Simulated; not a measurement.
# Lu2Ni4, a composed functional: a self-consistent calculation at fixed positions

Program: an electronic-structure code (development build), plane waves with its own PAW datasets. The cell matches entry 1522270 of the Crystallography Open Database, at 0.994 times its volume per atom.

## Input

Lengths are in Å, energies in eV and positions fractional. Keys for the starting density, mixing and convergence are left out.

```yaml
crystal:
  lattice:
    - [0.0, 3.534789, 3.534789]
    - [3.534789, 0.0, 3.534789]
    - [3.534789, 3.534789, 0.0]
  atoms:
    - { symbol: Lu, position: [0.0, 0.0, 0.0] }
    - { symbol: Lu, position: [0.25, 0.25, 0.25] }
    - { symbol: Ni, position: [0.625, 0.625, 0.625], spin: 2.0 }
    - { symbol: Ni, position: [0.125, 0.625, 0.625], spin: 2.0 }
    - { symbol: Ni, position: [0.625, 0.625, 0.125], spin: 2.0 }
    - { symbol: Ni, position: [0.625, 0.125, 0.625], spin: 2.0 }
kpoints:
  mp_grid: { grid: [3, 3, 3], shift: [0, 0, 0] }
magnetization:
  spin_polarized: true
scf:
  occupations: { method: gaussian, width: 0.0987 }
hamiltonian:
  pseudopotentials: { kind: paw }
  xc:
    exchange: pbe
    correlation: pbe
    exx: { coeff: 0.192, omega: 0.147 }
basis:
  ecutwfc: 420
```

## Result

The hybrid ran on the mesh above. Its free energy and density were then corrected to a 5×5×5 mesh, by adding the change that a PBE run showed between the two meshes.

- Free energy: -52819.3802 eV per cell, -8803.2300 eV per atom (its zero depends on the PAW datasets)
- Valence electrons: 122
- k-points at the start of the run: 4
- Spin: collinear, with every site's spin moment under 0.01 μB

Electrons near each atom are the smooth valence density's integral over a sphere (radii in Å: Lu 1.40, Ni 1.38). The spheres may overlap, only waves up to 11 Å⁻¹ are summed, and the values aren't ionic charges.

| Atom | Electrons |
|---|---|
| Lu 1 | 22.89 |
| Lu 2 | 22.89 |
| Ni 3 | 17.85 |
| Ni 4 | 17.85 |
| Ni 5 | 17.85 |
| Ni 6 | 17.85 |

Long-wave Fourier components of the smooth valence density, as its integral over the cell times exp(-iG·r), in electrons:

| h k l | d, Å | Re | Im |
|---|---|---|---|
| 0 0 1 | 4.082 | -1.87 | 1.87 |
| 0 1 0 | 4.082 | -1.87 | 1.87 |
| 1 0 0 | 4.082 | -1.87 | 1.87 |
| 1 1 1 | 4.082 | -1.87 | -1.87 |
| 0 1 -1 | 2.499 | 30.4 | 0.00 |
| 1 0 -1 | 2.499 | 30.4 | 0.00 |
| 1 1 2 | 2.499 | 30.4 | 0.00 |
| 1 2 1 | 2.499 | 30.4 | 0.00 |
| 1 -1 0 | 2.499 | 30.4 | 0.00 |
| 2 1 1 | 2.499 | 30.4 | 0.00 |
| 0 1 2 | 2.132 | 29.0 | 29.0 |
| 0 2 1 | 2.132 | 29.0 | 29.0 |
| 1 0 2 | 2.132 | 29.0 | 29.0 |
| 1 1 -1 | 2.132 | 29.0 | -29.0 |

This state isn't known to be the ground state.
